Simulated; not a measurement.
# Lu2Fe4O8, LDA: a self-consistent calculation at fixed positions

Program: an electronic-structure code (development build), plane waves with its own PAW datasets. The cell is a slab in vacuum. It was generated, and needn't be a real material.

## Input

Lengths are in Å, energies in eV and positions fractional. Keys for the starting density, mixing and convergence are left out.

```yaml
crystal:
  lattice:
    - [3.507948, 0.0, 0.0]
    - [-2.455344, 8.464768, 0.0]
    - [0.0, 0.0, 21.61462185]
  atoms:
    - { symbol: Lu, position: [0.269856, 0.978983, 0.43435943] }
    - { symbol: Lu, position: [0.82455, 0.942041, 0.56627992] }
    - { symbol: Fe, position: [0.623535, 0.622266, 0.45751734] }
    - { symbol: Fe, position: [0.089419, 0.549141, 0.59116898] }
    - { symbol: Fe, position: [0.932046, 0.334882, 0.40139644] }
    - { symbol: Fe, position: [0.455041, 0.304245, 0.53422352] }
    - { symbol: O, position: [0.449962, 0.342226, 0.45200082] }
    - { symbol: O, position: [0.028604, 0.308639, 0.58585289] }
    - { symbol: O, position: [0.056822, 0.582352, 0.41195336] }
    - { symbol: O, position: [0.583975, 0.546658, 0.54680421] }
    - { symbol: O, position: [0.687795, 0.843542, 0.46634564] }
    - { symbol: O, position: [0.186238, 0.789208, 0.60674769] }
    - { symbol: O, position: [0.843579, 0.124339, 0.39325231] }
    - { symbol: O, position: [0.356776, 0.075438, 0.525506] }
kpoints:
  mp_grid: { grid: [5, 2, 1], shift: [0.0, 0.0, 0.0] }
magnetization:
  spin_polarized: false
scf:
  occupations: { method: gaussian, width: 0.0283 }
  lower_state_search: "off"
hamiltonian:
  pseudopotentials: { kind: paw }
  xc: lda
efield:
  axis: 3
  dipole_correction: true
basis:
  ecutwfc: 420
```

## Result

- Free energy: -51103.8208 eV per cell, -3650.2729 eV per atom (its zero depends on the PAW datasets)
- Energy extrapolated to zero smearing: -51103.8116 eV per cell
- Valence electrons: 162
- k-points at the start of the run: 6
- Spin: not polarised

Electrons near each atom are the smooth valence density's integral over a sphere (radii in Å: Lu 1.40, Fe 1.40, O 0.95). The spheres may overlap, only waves up to 11 Å⁻¹ are summed, and the values aren't ionic charges.

| Atom | Electrons |
|---|---|
| Lu 1 | 23.06 |
| Lu 2 | 22.93 |
| Fe 3 | 15.83 |
| Fe 4 | 15.58 |
| Fe 5 | 15.83 |
| Fe 6 | 16.31 |
| O 7 | 5.58 |
| O 8 | 5.50 |
| O 9 | 5.49 |
| O 10 | 5.56 |
| O 11 | 5.71 |
| O 12 | 5.53 |
| O 13 | 5.64 |
| O 14 | 5.73 |

Long-wave Fourier components of the smooth valence density, as its integral over the cell times exp(-iG·r), in electrons:

| h k l | d, Å | Re | Im |
|---|---|---|---|
| 0 0 1 | 21.615 | -145 | -1.73 |
| 0 0 2 | 10.807 | 100 | 2.53 |
| 0 1 0 | 8.465 | 5.01 | -2.74 |
| 0 1 1 | 7.882 | -14.2 | -0.63 |
| 0 1 -1 | 7.882 | 3.22 | 4.62 |
| 0 0 3 | 7.205 | -41.8 | -2.02 |
| 0 1 2 | 6.664 | 18.3 | 3.90 |
| 0 1 -2 | 6.664 | -5.53 | -4.36 |
| 0 1 3 | 5.487 | -13.7 | -5.26 |
| 0 1 -3 | 5.487 | 0.43 | 2.49 |
| 0 0 4 | 5.404 | -12.2 | 0.52 |
| 0 1 4 | 4.555 | 0.51 | 3.58 |
| 0 1 -4 | 4.555 | 9.50 | -0.27 |
| 0 0 5 | 4.323 | 48.7 | 1.12 |

This state isn't known to be the ground state.
